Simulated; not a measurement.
# Si2Ni2Tm, r2SCAN +U: a self-consistent calculation at fixed positions

Program: an electronic-structure code (development build), plane waves with its own PAW datasets. The cell is a known structure type with other elements put in, then strained and with its atoms displaced. It was generated, and needn't be a real material.

## Input

Lengths are in Å, energies in eV and positions fractional. Keys for the starting density, mixing and convergence are left out.

```yaml
crystal:
  lattice:
    - [0.010239, 3.965245, 0.000939]
    - [3.955776, 0.010239, 0.02398]
    - [1.954488, 1.986626, -4.673045]
  atoms:
    - { symbol: Si, position: [0.365717, 0.352894, 0.258069] }
    - { symbol: Si, position: [0.613711, 0.608552, 0.732099] }
    - { symbol: Ni, position: [0.249077, 0.767524, 0.499092], spin: 2.0 }
    - { symbol: Ni, position: [0.743429, 0.266318, 0.488979], spin: 2.0 }
    - { symbol: Tm, position: [0.975418, 0.00222, 0.019626], spin: 2.0 }
kpoints:
  mp_grid: { grid: [5, 5, 4], shift: [0.5, 0.0, 0.0] }
magnetization:
  spin_polarized: true
scf:
  occupations: { method: fermi_dirac }
hamiltonian:
  pseudopotentials: { kind: paw }
  xc: r2scan
  hubbard:
    projectors: all-electron-ortho-atomic
    sites: [{ species: Tm, l: f, u_eff: 3.41 }]
basis:
  ecutwfc: 500
```

## Result

- Free energy: -25895.0892 eV per cell, -5179.0178 eV per atom (its zero depends on the PAW datasets)
- Energy extrapolated to zero smearing: -25895.0376 eV per cell
- Valence electrons: 67
- k-points at the start of the run: 51
- Spin: collinear
- Total spin moment of the cell: about 2.0 μB

Electrons near each atom are the smooth valence density's integral over a sphere (radii in Å: Si 1.40, Ni 1.38, Tm 1.40). The spheres may overlap, only waves up to 11 Å⁻¹ are summed, and the values aren't ionic charges. The spin moments are the program's own, from other spheres that don't overlap.

| Atom | Electrons | Spin moment, μB |
|---|---|---|
| Si 1 | 3.91 | 0.00 |
| Si 2 | 3.87 | 0.00 |
| Ni 3 | 18.17 | 0.01 |
| Ni 4 | 18.18 | 0.01 |
| Tm 5 | 20.74 | 1.96 |

Eigenvalues of the Hubbard occupation matrices (spin up; spin down):

- Tm 5 4f: 1.00 1.00 1.00 1.00 1.00 1.00 1.00; 0.02 0.06 1.00 1.00 1.00 1.00 1.00

Long-wave Fourier components of the smooth valence density, as the integral over the cell of the density times exp(-iG·r), in electrons:

| h k l | d, Å | Re | Im |
|---|---|---|---|
| 0 0 1 | 4.685 | -13.3 | -3.57 |
| 0 1 0 | 3.660 | 15.0 | -0.56 |
| 1 0 0 | 3.652 | 14.1 | 2.49 |
| 1 0 1 | 3.651 | 16.5 | 0.42 |
| 0 1 1 | 3.628 | 13.8 | -2.65 |
| 1 1 1 | 2.808 | -9.76 | 1.89 |
| 1 -1 0 | 2.793 | -9.78 | -1.06 |
| 0 1 -1 | 2.466 | 15.0 | 1.49 |
| 1 0 -1 | 2.454 | 13.5 | 3.77 |
| 1 0 2 | 2.453 | 12.4 | -1.34 |
| 0 1 2 | 2.437 | 15.4 | -3.37 |
| 1 1 0 | 2.418 | 37.4 | -0.15 |
| 1 -1 1 | 2.408 | 37.0 | 4.64 |
| 1 1 2 | 2.399 | 37.1 | -1.68 |

This state isn't known to be the ground state. An open f shell has many self-consistent states, and a run often ends in a higher one.
